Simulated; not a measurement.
# Bi2K2S4, r2SCAN: a self-consistent calculation at fixed positions

Program: an electronic-structure code (development build), plane waves with its own PAW datasets. The cell is strained, with displaced atoms. It was generated, and needn't be a real material.

## Input

Lengths are in Å, energies in eV and positions fractional. Keys for the starting density, mixing and convergence are left out.

```yaml
crystal:
  lattice:
    - [6.389411, 3.624206, 0.000729]
    - [-2.12051, 3.608109, -0.008573]
    - [2.138099, 1.195203, 7.55182]
  atoms:
    - { symbol: Bi, position: [0.025926, 0.031958, 0.000631] }
    - { symbol: Bi, position: [0.507975, 0.51958, 0.004062] }
    - { symbol: K, position: [0.034082, 0.51313, 0.489997] }
    - { symbol: K, position: [0.498327, 0.988987, 0.522804] }
    - { symbol: S, position: [0.241517, 0.973055, 0.224798] }
    - { symbol: S, position: [0.724261, 0.437871, 0.225257] }
    - { symbol: S, position: [0.214782, 0.546554, 0.791228] }
    - { symbol: S, position: [0.735929, 0.007129, 0.799675] }
kpoints:
  mp_grid: { grid: [3, 4, 3], shift: [0.0, 0.0, 0.5] }
magnetization:
  spin_polarized: false
scf:
  occupations: { method: fermi_dirac }
  lower_state_search: "off"
hamiltonian:
  pseudopotentials: { kind: paw }
  xc: r2scan
basis:
  ecutwfc: 500
```

## Result

- Free energy: -31537.1752 eV per cell, -3942.1469 eV per atom (its zero depends on the PAW datasets)
- Energy extrapolated to zero smearing: -31537.1751 eV per cell
- Valence electrons: 72
- k-points at the start of the run: 19
- Spin: not polarised

Electrons near each atom are the smooth valence density's integral over a sphere (radii in Å: Bi 1.40, K 1.40, S 1.32). The spheres may overlap, only waves up to 11 Å⁻¹ are summed, and the values aren't ionic charges.

| Atom | Electrons |
|---|---|
| Bi 1 | 12.56 |
| Bi 2 | 12.54 |
| K 3 | 7.85 |
| K 4 | 7.84 |
| S 5 | 5.27 |
| S 6 | 5.22 |
| S 7 | 5.28 |
| S 8 | 5.23 |

Long-wave Fourier components of the smooth valence density, as the integral over the cell of the density times exp(-iG·r), in electrons:

| h k l | d, Å | Re | Im |
|---|---|---|---|
| 0 0 1 | 7.551 | 15.3 | -0.12 |
| 1 0 0 | 6.987 | -0.22 | -3.06 |
| 1 0 1 | 6.163 | -0.14 | 0.48 |
| 1 0 -1 | 4.485 | 0.16 | 0.60 |
| 0 1 0 | 4.185 | 0.29 | 0.33 |
| 1 0 2 | 3.857 | -0.35 | 0.94 |
| 0 0 2 | 3.776 | 17.6 | 0.19 |
| 0 1 -1 | 3.667 | 1.79 | -2.76 |
| 0 1 1 | 3.654 | -1.41 | -0.28 |
| 2 0 1 | 3.625 | 4.28 | -1.63 |
| 1 -1 0 | 3.611 | 3.45 | 1.79 |
| 1 1 0 | 3.569 | 8.92 | -2.89 |
| 2 0 0 | 3.493 | 15.6 | -9.50 |
| 1 -1 1 | 3.487 | 16.0 | -0.97 |

This state isn't known to be the ground state.
